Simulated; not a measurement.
# PdRb2Cl6, r2SCAN: a self-consistent calculation at fixed positions

Program: an electronic-structure code (development build), plane waves with its own PAW datasets. The cell is strained, with displaced atoms. It was generated, and needn't be a real material.

## Input

Lengths are in Å, energies in eV and positions fractional. Keys for the starting density, mixing and convergence are left out.

```yaml
crystal:
  lattice:
    - [-0.070655, 5.013548, 4.929808]
    - [4.949165, -0.010234, 4.869388]
    - [5.025807, 5.029769, -0.086876]
  atoms:
    - { symbol: Pd, position: [0.000123, 0.003018, 0.997226] }
    - { symbol: Rb, position: [0.255867, 0.242114, 0.250463] }
    - { symbol: Rb, position: [0.747602, 0.749778, 0.753913] }
    - { symbol: Cl, position: [0.761458, 0.249129, 0.237515] }
    - { symbol: Cl, position: [0.24406, 0.760107, 0.234274] }
    - { symbol: Cl, position: [0.241348, 0.751777, 0.768411] }
    - { symbol: Cl, position: [0.758766, 0.240049, 0.764082] }
    - { symbol: Cl, position: [0.242308, 0.235108, 0.760317] }
    - { symbol: Cl, position: [0.753245, 0.765129, 0.240415] }
kpoints:
  mp_grid: { grid: [3, 3, 3], shift: [0.5, 0.5, 0.0] }
magnetization:
  spin_polarized: false
scf:
  occupations: { method: fermi_dirac, width: 0.0475 }
  lower_state_search: "off"
hamiltonian:
  pseudopotentials: { kind: paw }
  xc: r2scan
basis:
  ecutwfc: 500
```

## Result

- Free energy: -20055.5118 eV per cell, -2228.3902 eV per atom (its zero depends on the PAW datasets)
- Energy extrapolated to zero smearing: -20055.5118 eV per cell
- Valence electrons: 78
- k-points at the start of the run: 14
- Spin: not polarised

Electrons near each atom are the smooth valence density's integral over a sphere (radii in Å: Pd 1.40, Rb 1.40, Cl 1.28). The spheres may overlap, only waves up to 11 Å⁻¹ are summed, and the values aren't ionic charges.

| Atom | Electrons |
|---|---|
| Pd 1 | 17.22 |
| Rb 2 | 7.44 |
| Rb 3 | 7.44 |
| Cl 4 | 6.15 |
| Cl 5 | 6.16 |
| Cl 6 | 6.16 |
| Cl 7 | 6.17 |
| Cl 8 | 6.19 |
| Cl 9 | 6.17 |

Long-wave Fourier components of the smooth valence density, as the integral over the cell of the density times exp(-iG·r), in electrons:

| h k l | d, Å | Re | Im |
|---|---|---|---|
| 0 0 1 | 5.840 | 18.8 | 0.23 |
| 1 0 0 | 5.814 | 17.0 | -0.01 |
| 0 1 0 | 5.721 | 17.9 | -0.28 |
| 1 1 1 | 5.705 | 17.6 | -0.05 |
| 1 0 1 | 5.027 | 13.0 | 0.44 |
| 0 1 1 | 5.021 | 13.0 | 0.08 |
| 1 1 0 | 4.941 | 12.9 | -0.86 |
| 1 0 -1 | 3.575 | 14.3 | -0.55 |
| 1 1 2 | 3.554 | 14.4 | 0.55 |
| 1 -1 0 | 3.551 | 14.2 | 0.12 |
| 0 1 -1 | 3.533 | 14.3 | 0.09 |
| 2 1 1 | 3.515 | 14.1 | -0.57 |
| 1 2 1 | 3.471 | 14.1 | 0.14 |
| 0 1 2 | 3.051 | 10.9 | 0.26 |

This state isn't known to be the ground state.
